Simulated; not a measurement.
# In4Se6, PBE: a self-consistent calculation at fixed positions

Program: an electronic-structure code (development build), plane waves with its own PAW datasets. The cell is strained, with displaced atoms. It was generated, and needn't be a real material.

## Input

Lengths are in Å, energies in eV and positions fractional. Keys for the starting density, mixing and convergence are left out.

```yaml
crystal:
  lattice:
    - [5.909515, 3.398033, -0.009947]
    - [-1.970355, 3.398928, 0.000514]
    - [-1.982482, 1.127377, 9.334464]
  atoms:
    - { symbol: In, position: [0.330371, 0.915214, 0.118213] }
    - { symbol: In, position: [0.877946, 0.480926, 0.161162] }
    - { symbol: Se, position: [0.447428, 0.770444, 0.45651] }
    - { symbol: Se, position: [0.92812, 0.213938, 0.428135] }
    - { symbol: Se, position: [0.276219, 0.211177, 0.575732] }
    - { symbol: Se, position: [0.738187, 0.758915, 0.570333] }
    - { symbol: In, position: [0.16032, 0.648815, 0.727235] }
    - { symbol: In, position: [0.592113, 0.125316, 0.750896] }
    - { symbol: Se, position: [0.064721, 0.017921, 0.98399] }
    - { symbol: Se, position: [0.48917, 0.541453, 0.991388] }
kpoints:
  mp_grid: { grid: [3, 5, 2], shift: [0.0, 0.5, 0.5] }
magnetization:
  spin_polarized: false
scf:
  occupations: { method: fermi_dirac }
  lower_state_search: "off"
hamiltonian:
  pseudopotentials: { kind: paw }
  xc: pbe
basis:
  ecutwfc: 420
```

## Result

- Free energy: -55201.4113 eV per cell, -5520.1411 eV per atom (its zero depends on the PAW datasets)
- Energy extrapolated to zero smearing: -55201.3339 eV per cell
- Valence electrons: 148
- k-points at the start of the run: 15
- Spin: not polarised

Electrons near each atom are the smooth valence density's integral over a sphere (radii in Å: In 1.40, Se 1.40). The spheres may overlap, only waves up to 11 Å⁻¹ are summed, and the values aren't ionic charges.

| Atom | Electrons |
|---|---|
| In 1 | 11.95 |
| In 2 | 11.37 |
| Se 3 | 15.25 |
| Se 4 | 15.05 |
| Se 5 | 15.28 |
| Se 6 | 15.31 |
| In 7 | 11.48 |
| In 8 | 11.47 |
| Se 9 | 15.39 |
| Se 10 | 15.09 |

Long-wave Fourier components of the smooth valence density, as its integral over the cell times exp(-iG·r), in electrons:

| h k l | d, Å | Re | Im |
|---|---|---|---|
| 0 0 1 | 9.332 | -11.6 | 10.7 |
| 1 0 0 | 6.764 | -6.03 | -10.4 |
| 1 0 -1 | 5.830 | -2.93 | -0.36 |
| 1 0 1 | 5.181 | 7.99 | -18.5 |
| 0 0 2 | 4.666 | 39.2 | -21.2 |
| 1 0 -2 | 4.084 | -0.15 | -9.40 |
| 0 1 1 | 3.845 | -5.56 | 6.18 |
| 0 1 0 | 3.844 | 8.23 | 6.59 |
| 1 0 2 | 3.636 | -11.9 | -2.82 |
| 1 -1 -1 | 3.385 | -1.46 | -31.1 |
| 2 0 0 | 3.382 | 9.26 | 11.6 |
| 1 1 0 | 3.374 | 4.38 | -28.6 |
| 0 1 2 | 3.322 | 15.8 | 8.42 |
| 0 1 -1 | 3.321 | -4.55 | -1.63 |

This state isn't known to be the ground state.
